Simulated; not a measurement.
# Be2Sb2, r2SCAN: a self-consistent calculation at fixed positions

Program: an electronic-structure code (development build), plane waves with its own PAW datasets. The cell is a known structure type with other elements put in, then strained and with its atoms displaced. It was generated, and needn't be a real material.

## Input

Lengths are in Å, energies in eV and positions fractional. Keys for the starting density, mixing and convergence are left out.

```yaml
crystal:
  lattice:
    - [1.981902, 3.451111, 0.005963]
    - [-1.971318, 3.445, 0.004756]
    - [0.001598, 0.008196, 5.246642]
  atoms:
    - { symbol: Be, position: [0.003899, 0.008897, 0.985616] }
    - { symbol: Be, position: [0.966181, 0.974857, 0.515371] }
    - { symbol: Sb, position: [0.373685, 0.313993, 0.243136] }
    - { symbol: Sb, position: [0.669803, 0.700045, 0.753576] }
kpoints:
  mp_grid: { grid: [5, 5, 4], shift: [0.5, 0.5, 0.5] }
magnetization:
  spin_polarized: false
scf:
  occupations: { method: methfessel_paxton, width: 0.0102 }
  lower_state_search: "off"
hamiltonian:
  pseudopotentials: { kind: paw }
  xc: r2scan
basis:
  ecutwfc: 500
```

## Result

- Free energy: -13183.3000 eV per cell, -3295.8250 eV per atom (its zero depends on the PAW datasets)
- Energy extrapolated to zero smearing: -13183.3000 eV per cell
- Valence electrons: 34
- k-points at the start of the run: 50
- Spin: not polarised

Electrons near each atom are the smooth valence density's integral over a sphere (radii in Å: Be 1.31, Sb 1.40). The spheres may overlap, only waves up to 11 Å⁻¹ are summed, and the values aren't ionic charges.

| Atom | Electrons |
|---|---|
| Be 1 | 1.84 |
| Be 2 | 1.86 |
| Sb 3 | 13.17 |
| Sb 4 | 13.23 |

Long-wave Fourier components of the smooth valence density, as its integral over the cell times exp(-iG·r), in electrons:

| h k l | d, Å | Re | Im |
|---|---|---|---|
| 0 0 1 | 5.247 | 0.80 | 0.25 |
| 1 1 0 | 3.448 | -9.06 | 2.17 |
| 1 0 0 | 3.434 | -10.2 | 1.77 |
| 0 1 0 | 3.425 | -5.42 | 0.38 |
| 1 1 1 | 2.886 | 14.0 | -2.54 |
| 1 1 -1 | 2.877 | -14.4 | 2.43 |
| 1 0 1 | 2.876 | -13.9 | 1.72 |
| 1 0 -1 | 2.871 | 13.3 | -2.18 |
| 0 1 1 | 2.869 | -16.2 | 0.53 |
| 0 1 -1 | 2.867 | 15.8 | -1.07 |
| 0 0 2 | 2.623 | -15.1 | -0.33 |
| 1 1 2 | 2.091 | 7.30 | -1.07 |
| 1 0 2 | 2.087 | 6.67 | -0.76 |
| 1 1 -2 | 2.085 | 5.83 | -1.14 |

This state isn't known to be the ground state.
